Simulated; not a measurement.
# S8Ba4Cd4, PBEsol: a self-consistent calculation at fixed positions

Program: an electronic-structure code (development build), plane waves with its own PAW datasets. The cell is strained, with displaced atoms. It was generated, and needn't be a real material.

## Input

Lengths are in Å, energies in eV and positions fractional. Keys for the starting density, mixing and convergence are left out.

```yaml
crystal:
  lattice:
    - [7.421572, -0.02524, -0.025698]
    - [-0.014451, 3.897991, 0.034217]
    - [-0.049146, 0.114294, 13.956186]
  atoms:
    - { symbol: S, position: [0.362677, 0.273757, 0.263321] }
    - { symbol: S, position: [0.11614, 0.781626, 0.747727] }
    - { symbol: S, position: [0.914474, 0.222506, 0.241426] }
    - { symbol: S, position: [0.598303, 0.774369, 0.757931] }
    - { symbol: Ba, position: [0.140476, 0.742266, 0.361565] }
    - { symbol: Ba, position: [0.37593, 0.298684, 0.849503] }
    - { symbol: Ba, position: [0.634777, 0.780255, 0.135603] }
    - { symbol: Ba, position: [0.87535, 0.257116, 0.634143] }
    - { symbol: S, position: [0.257533, 0.771958, 0.033441] }
    - { symbol: S, position: [0.244313, 0.187344, 0.528884] }
    - { symbol: S, position: [0.711618, 0.774821, 0.488925] }
    - { symbol: S, position: [0.769058, 0.24268, 0.982442] }
    - { symbol: Cd, position: [0.110013, 0.273279, 0.109525] }
    - { symbol: Cd, position: [0.384345, 0.699269, 0.631408] }
    - { symbol: Cd, position: [0.614771, 0.250708, 0.390521] }
    - { symbol: Cd, position: [0.864694, 0.717304, 0.88548] }
kpoints:
  mp_grid: { grid: [3, 5, 2], shift: [0.5, 0.5, 0.0] }
magnetization:
  spin_polarized: false
scf:
  occupations: { method: fermi_dirac }
  lower_state_search: "off"
hamiltonian:
  pseudopotentials: { kind: paw }
  xc: pbesol
basis:
  ecutwfc: 420
```

## Result

- Free energy: -63286.4061 eV per cell, -3955.4004 eV per atom (its zero depends on the PAW datasets)
- Energy extrapolated to zero smearing: -63286.4061 eV per cell
- Valence electrons: 168
- k-points at the start of the run: 16
- Spin: not polarised

Electrons near each atom are the smooth valence density's integral over a sphere (radii in Å: S 1.32, Ba 1.40, Cd 1.40). The spheres may overlap, only waves up to 11 Å⁻¹ are summed, and the values aren't ionic charges.

| Atom | Electrons |
|---|---|
| S 1 | 5.34 |
| S 2 | 5.35 |
| S 3 | 5.39 |
| S 4 | 5.46 |
| Ba 5 | 7.44 |
| Ba 6 | 7.44 |
| Ba 7 | 7.38 |
| Ba 8 | 7.40 |
| S 9 | 5.34 |
| S 10 | 5.30 |
| S 11 | 5.36 |
| S 12 | 5.38 |
| Cd 13 | 18.86 |
| Cd 14 | 18.79 |
| Cd 15 | 18.74 |
| Cd 16 | 18.76 |

Long-wave Fourier components of the smooth valence density, as the integral over the cell of the density times exp(-iG·r), in electrons:

| h k l | d, Å | Re | Im |
|---|---|---|---|
| 0 0 1 | 13.954 | 0.79 | 2.85 |
| 1 0 0 | 7.421 | -1.43 | -0.28 |
| 0 0 2 | 6.977 | 1.30 | -1.92 |
| 1 0 -1 | 6.571 | 28.8 | 5.65 |
| 1 0 1 | 6.534 | 26.9 | -1.91 |
| 1 0 -2 | 5.101 | 33.7 | 9.37 |
| 1 0 2 | 5.066 | -29.5 | 1.98 |
| 0 0 3 | 4.652 | 2.76 | -6.21 |
| 1 0 -3 | 3.954 | -9.19 | -10.6 |
| 1 0 3 | 3.929 | -17.6 | -2.73 |
| 0 1 0 | 3.897 | -7.21 | -0.59 |
| 0 1 1 | 3.770 | -39.4 | -2.70 |
| 0 1 -1 | 3.737 | 35.4 | 6.59 |
| 2 0 0 | 3.711 | -7.92 | -0.68 |

This state isn't known to be the ground state.
